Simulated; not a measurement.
# CrCaF6, r2SCAN +U: a self-consistent calculation at fixed positions

Program: an electronic-structure code (development build), plane waves with its own PAW datasets. The cell matches entry 1525280 of the Crystallography Open Database, at 0.964 times its volume per atom.

## Input

Lengths are in Å, energies in eV and positions fractional. Keys for the starting density, mixing and convergence are left out.

```yaml
crystal:
  lattice:
    - [2.63534311, 1.52151554, 4.65992471]
    - [-2.63534311, 1.52151554, 4.65992471]
    - [0.0, -3.04303108, 4.65992471]
  atoms:
    - { symbol: Cr, position: [0.0, 0.0, 0.0] }
    - { symbol: Ca, position: [0.5, 0.5, 0.5] }
    - { symbol: F, position: [0.22, 0.63, 0.925] }
    - { symbol: F, position: [0.925, 0.22, 0.63] }
    - { symbol: F, position: [0.63, 0.925, 0.22] }
    - { symbol: F, position: [0.78, 0.37, 0.075] }
    - { symbol: F, position: [0.075, 0.78, 0.37] }
    - { symbol: F, position: [0.37, 0.075, 0.78] }
kpoints:
  mp_grid: { grid: [4, 4, 4], shift: [0.0, 0.0, 0.0] }
magnetization:
  spin_polarized: true
scf:
  occupations: { method: fermi_dirac }
hamiltonian:
  pseudopotentials: { kind: paw }
  xc: r2scan
  hubbard: { projectors: atomic, sites: [{ species: Cr, l: d, u_eff: 4.34 }] }
basis:
  ecutwfc: 500
```

## Result

- Free energy: -10067.9295 eV per cell, -1258.4912 eV per atom (its zero depends on the PAW datasets)
- Energy extrapolated to zero smearing: -10067.9291 eV per cell
- Valence electrons: 66
- k-points at the start of the run: 14
- Spin: collinear
- Total spin moment of the cell: about 2.0 μB

Electrons near each atom are the smooth valence density's integral over a sphere (radii in Å: Cr 1.40, Ca 1.40, F 0.96). The spheres may overlap, only waves up to 11 Å⁻¹ are summed, and the values aren't ionic charges. The spin moments are the program's own, from other spheres that don't overlap.

| Atom | Electrons | Spin moment, μB |
|---|---|---|
| Cr 1 | 14.45 | 1.81 |
| Ca 2 | 8.51 | 0.00 |
| F 3 | 6.74 | -0.03 |
| F 4 | 6.74 | -0.03 |
| F 5 | 6.74 | -0.03 |
| F 6 | 6.74 | -0.03 |
| F 7 | 6.74 | -0.03 |
| F 8 | 6.74 | -0.03 |

Eigenvalues of the Hubbard occupation matrices (spin up; spin down):

- Cr 1 3d: 0.41 0.51 0.51 0.97 0.97; 0.19 0.19 0.23 0.43 0.43

Long-wave Fourier components of the smooth valence density, as its integral over the cell times exp(-iG·r), in electrons:

| h k l | d, Å | Re | Im |
|---|---|---|---|
| 1 1 1 | 4.660 | 9.82 | 0.00 |
| 1 0 0 | 4.339 | 8.69 | 0.00 |
| 0 0 1 | 4.339 | 8.69 | 0.00 |
| 0 1 0 | 4.339 | 8.69 | 0.00 |
| 1 0 1 | 3.822 | 20.0 | 0.00 |
| 0 1 1 | 3.822 | 20.0 | 0.00 |
| 1 1 0 | 3.822 | 20.0 | 0.00 |
| 1 1 2 | 2.775 | 12.4 | 0.00 |
| 1 2 1 | 2.775 | 12.4 | 0.00 |
| 2 1 1 | 2.775 | 12.4 | 0.00 |
| 1 0 -1 | 2.635 | -0.96 | 0.00 |
| 0 1 -1 | 2.635 | -0.96 | 0.00 |
| 1 -1 0 | 2.635 | -0.96 | 0.00 |
| 1 2 2 | 2.384 | 0.20 | 0.00 |

This state isn't known to be the ground state.
